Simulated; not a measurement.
# Mn2Li2P2CdNi3N, a composed functional: a self-consistent calculation at fixed positions

Program: an electronic-structure code (development build), plane waves with its own PAW datasets. The cell is a stack of two films. It was generated, and needn't be a real material.

## Input

Lengths are in Å, energies in eV and positions fractional. Keys for the starting density, mixing and convergence are left out.

```yaml
crystal:
  lattice:
    - [3.909527, -0.152955, -0.072278]
    - [0.152955, -3.947429, -0.178204]
    - [-0.203497, 0.501728, 10.252934]
  atoms:
    - { symbol: Mn, position: [0.212864, 0.529094, 0.297785] }
    - { symbol: Mn, position: [0.70034, 0.032941, 0.279412] }
    - { symbol: Li, position: [0.207293, 0.03665, 0.107072] }
    - { symbol: Li, position: [0.680036, 0.506703, 0.478654] }
    - { symbol: P, position: [0.178688, 0.01953, 0.410501] }
    - { symbol: P, position: [0.649459, 0.514142, 0.164817] }
    - { symbol: Cd, position: [0.826326, 0.651998, 0.710121] }
    - { symbol: Ni, position: [0.322931, 0.644737, 0.89989] }
    - { symbol: Ni, position: [0.827738, 0.178161, 0.89317] }
    - { symbol: Ni, position: [0.335674, 0.208442, 0.716957] }
    - { symbol: "N", position: [0.310388, 0.190777, 0.895816] }
kpoints:
  mp_grid: { grid: [5, 5, 2], shift: [0.5, 0.0, 0.5] }
magnetization:
  spin_polarized: false
scf:
  occupations: { method: fermi_dirac, width: 0.0626 }
  lower_state_search: "off"
hamiltonian:
  pseudopotentials: { kind: paw }
  xc:
    exchange: { pbe: { weight: 1.0, kappa: 0.577, mu: 0.2776 } }
    correlation: pbe
basis:
  ecutwfc: 420
```

## Result

- Free energy: -36008.9344 eV per cell, -3273.5395 eV per atom (its zero depends on the PAW datasets)
- Energy extrapolated to zero smearing: -36008.8628 eV per cell
- Valence electrons: 125
- k-points at the start of the run: 25
- Spin: not polarised

Electrons near each atom are the smooth valence density's integral over a sphere (radii in Å: Mn 1.40, Li 1.40, P 1.39, Cd 1.40, Ni 1.38, N 1.02). The spheres may overlap, only waves up to 11 Å⁻¹ are summed, and the values aren't ionic charges.

| Atom | Electrons |
|---|---|
| Mn 1 | 14.98 |
| Mn 2 | 14.92 |
| Li 3 | 2.91 |
| Li 4 | 2.83 |
| P 5 | 4.83 |
| P 6 | 4.80 |
| Cd 7 | 18.86 |
| Ni 8 | 17.94 |
| Ni 9 | 17.85 |
| Ni 10 | 17.77 |
| N 11 | 4.99 |

Long-wave Fourier components of the smooth valence density, as its integral over the cell times exp(-iG·r), in electrons:

| h k l | d, Å | Re | Im |
|---|---|---|---|
| 0 0 1 | 10.216 | 14.2 | 23.3 |
| 0 0 2 | 5.108 | -40.4 | 31.1 |
| 0 1 0 | 3.926 | -6.51 | -7.98 |
| 1 0 0 | 3.899 | -3.28 | -3.65 |
| 0 1 -1 | 3.782 | -3.39 | 1.52 |
| 1 0 -1 | 3.683 | -2.49 | -3.52 |
| 1 0 1 | 3.603 | -0.75 | -2.75 |
| 0 1 1 | 3.557 | 6.72 | -9.69 |
| 0 0 3 | 3.405 | 16.4 | 19.3 |
| 0 1 -2 | 3.260 | -2.35 | 1.72 |
| 1 0 -2 | 3.150 | -5.55 | -3.32 |
| 1 0 2 | 3.051 | 8.18 | -2.47 |
| 0 1 2 | 2.983 | 6.10 | 2.39 |
| 1 1 0 | 2.877 | -1.94 | 18.0 |

This state isn't known to be the ground state.
